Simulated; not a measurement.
# Bi2Cd2I2Se4, r2SCAN: a self-consistent calculation at fixed positions

Program: an electronic-structure code (development build), plane waves with its own PAW datasets. The cell matches entry 4001496 of the Crystallography Open Database, at 1.000 times its volume per atom.

## Input

Lengths are in Å, energies in eV and positions fractional. Keys for the starting density, mixing and convergence are left out.

```yaml
crystal:
  lattice:
    - [0.0, 4.191898, 0.0]
    - [6.829334, -2.095949, 0.0]
    - [0.156546, 0.0, -10.191553]
  atoms:
    - { symbol: Bi, position: [0.28679, 0.57358, 0.31286] }
    - { symbol: Bi, position: [0.71321, 0.42642, 0.68714] }
    - { symbol: Cd, position: [0.0, 0.0, 0.5] }
    - { symbol: Cd, position: [0.0, 0.0, 0.0] }
    - { symbol: I, position: [0.36088, 0.72176, 0.9234] }
    - { symbol: I, position: [0.63912, 0.27824, 0.0766] }
    - { symbol: Se, position: [0.92128, 0.84256, 0.25835] }
    - { symbol: Se, position: [0.07872, 0.15744, 0.74165] }
    - { symbol: Se, position: [0.35803, 0.71606, 0.55798] }
    - { symbol: Se, position: [0.64197, 0.28394, 0.44202] }
kpoints:
  mp_grid: { grid: [5, 3, 2], shift: [0.0, 0.5, 0.5] }
magnetization:
  spin_polarized: false
scf:
  occupations: { method: fermi_dirac }
  lower_state_search: "off"
hamiltonian:
  pseudopotentials: { kind: paw }
  xc: r2scan
basis:
  ecutwfc: 500
```

## Result

- Free energy: -78332.7889 eV per cell, -7833.2789 eV per atom (its zero depends on the PAW datasets)
- Energy extrapolated to zero smearing: -78332.7888 eV per cell
- Valence electrons: 168
- k-points at the start of the run: 15
- Spin: not polarised

Electrons near each atom are the smooth valence density's integral over a sphere (radii in Å: Bi 1.40, Cd 1.40, I 1.40, Se 1.40). The spheres may overlap, only waves up to 11 Å⁻¹ are summed, and the values aren't ionic charges.

| Atom | Electrons |
|---|---|
| Bi 1 | 12.65 |
| Bi 2 | 12.65 |
| Cd 3 | 18.60 |
| Cd 4 | 18.58 |
| I 5 | 15.12 |
| I 6 | 15.12 |
| Se 7 | 15.03 |
| Se 8 | 15.03 |
| Se 9 | 15.03 |
| Se 10 | 15.03 |

Long-wave Fourier components of the smooth valence density, as its integral over the cell times exp(-iG·r), in electrons:

| h k l | d, Å | Re | Im |
|---|---|---|---|
| 0 0 1 | 10.192 | -12.5 | 0.00 |
| 0 1 0 | 6.829 | 18.0 | 0.00 |
| 0 1 1 | 5.714 | 19.1 | 0.00 |
| 0 1 -1 | 5.633 | -1.98 | 0.00 |
| 0 0 2 | 5.096 | 27.0 | 0.00 |
| 0 1 2 | 4.114 | 11.4 | 0.00 |
| 0 1 -2 | 4.054 | 35.9 | 0.00 |
| 1 0 0 | 4.007 | 17.2 | 0.00 |
| 1 -1 0 | 4.007 | 17.2 | 0.00 |
| 1 0 1 | 3.735 | 11.3 | 0.00 |
| 1 -1 -1 | 3.735 | 11.3 | 0.00 |
| 1 0 -1 | 3.724 | -8.51 | 0.00 |
| 1 -1 1 | 3.724 | -8.51 | 0.00 |
| 0 2 0 | 3.414 | -12.2 | 0.00 |

This state isn't known to be the ground state.
